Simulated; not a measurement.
# Cu2Cl2O2, PBE0: a self-consistent calculation at fixed positions

Program: an electronic-structure code (development build), plane waves with its own PAW datasets. The cell is a known structure type with other elements put in, at an estimated volume. It was generated, and needn't be a real material.

## Input

Lengths are in Å, energies in eV and positions fractional. Keys for the starting density, mixing and convergence are left out.

```yaml
crystal:
  lattice:
    - [3.778595, 0.0, 0.0]
    - [0.0, 3.369828, 0.0]
    - [0.0, 0.0, 8.005835]
  atoms:
    - { symbol: Cu, position: [0.0, 0.5, 0.122], spin: 1.0 }
    - { symbol: Cu, position: [0.5, 0.0, 0.878], spin: 1.0 }
    - { symbol: Cl, position: [0.0, 0.0, 0.32], spin: 0.0 }
    - { symbol: Cl, position: [0.5, 0.5, 0.68], spin: 0.0 }
    - { symbol: O, position: [0.0, 0.0, 0.935], spin: 0.0 }
    - { symbol: O, position: [0.5, 0.5, 0.065], spin: 0.0 }
kpoints:
  mp_grid: { grid: [5, 5, 3], shift: [0, 0, 0] }
magnetization:
  spin_polarized: true
scf:
  occupations: { method: fermi_dirac }
hamiltonian:
  pseudopotentials: { kind: paw }
  xc: pbe0
basis:
  ecutwfc: 420
```

## Result

- Free energy: -16539.6610 eV per cell, -2756.6102 eV per atom (its zero depends on the PAW datasets)
- Energy extrapolated to zero smearing: -16539.6601 eV per cell
- Valence electrons: 64
- k-points at the start of the run: 18
- Spin: collinear
- Total spin moment of the cell: about 4.0 μB

Electrons near each atom are the smooth valence density's integral over a sphere (radii in Å: Cu 1.40, Cl 1.28, O 0.95). The spheres may overlap, only waves up to 11 Å⁻¹ are summed, and the values aren't ionic charges. The spin moments are the program's own, from other spheres that don't overlap.

| Atom | Electrons | Spin moment, μB |
|---|---|---|
| Cu 1 | 18.72 | 0.96 |
| Cu 2 | 18.72 | 0.96 |
| Cl 3 | 6.19 | 0.28 |
| Cl 4 | 6.19 | 0.28 |
| O 5 | 5.56 | 0.69 |
| O 6 | 5.56 | 0.69 |

Long-wave Fourier components of the smooth valence density, as its integral over the cell times exp(-iG·r), in electrons:

| h k l | d, Å | Re | Im |
|---|---|---|---|
| 0 0 1 | 8.006 | 31.1 | 0.00 |
| 0 0 2 | 4.003 | 2.05 | 0.00 |
| 1 0 1 | 3.417 | 0.00 | -24.5 |
| 1 0 -1 | 3.417 | 0.00 | 24.5 |
| 0 1 1 | 3.106 | 0.00 | 17.1 |
| 0 1 -1 | 3.106 | 0.00 | -17.1 |
| 1 0 2 | 2.748 | 0.00 | -16.9 |
| 1 0 -2 | 2.748 | 0.00 | 16.9 |
| 0 0 3 | 2.669 | -9.73 | 0.00 |
| 0 1 2 | 2.578 | 0.00 | 36.6 |
| 0 1 -2 | 2.578 | 0.00 | -36.6 |
| 1 1 0 | 2.515 | -13.5 | 0.00 |
| 1 -1 0 | 2.515 | -13.5 | 0.00 |
| 1 1 1 | 2.399 | -13.6 | 0.00 |

This state isn't known to be the ground state.
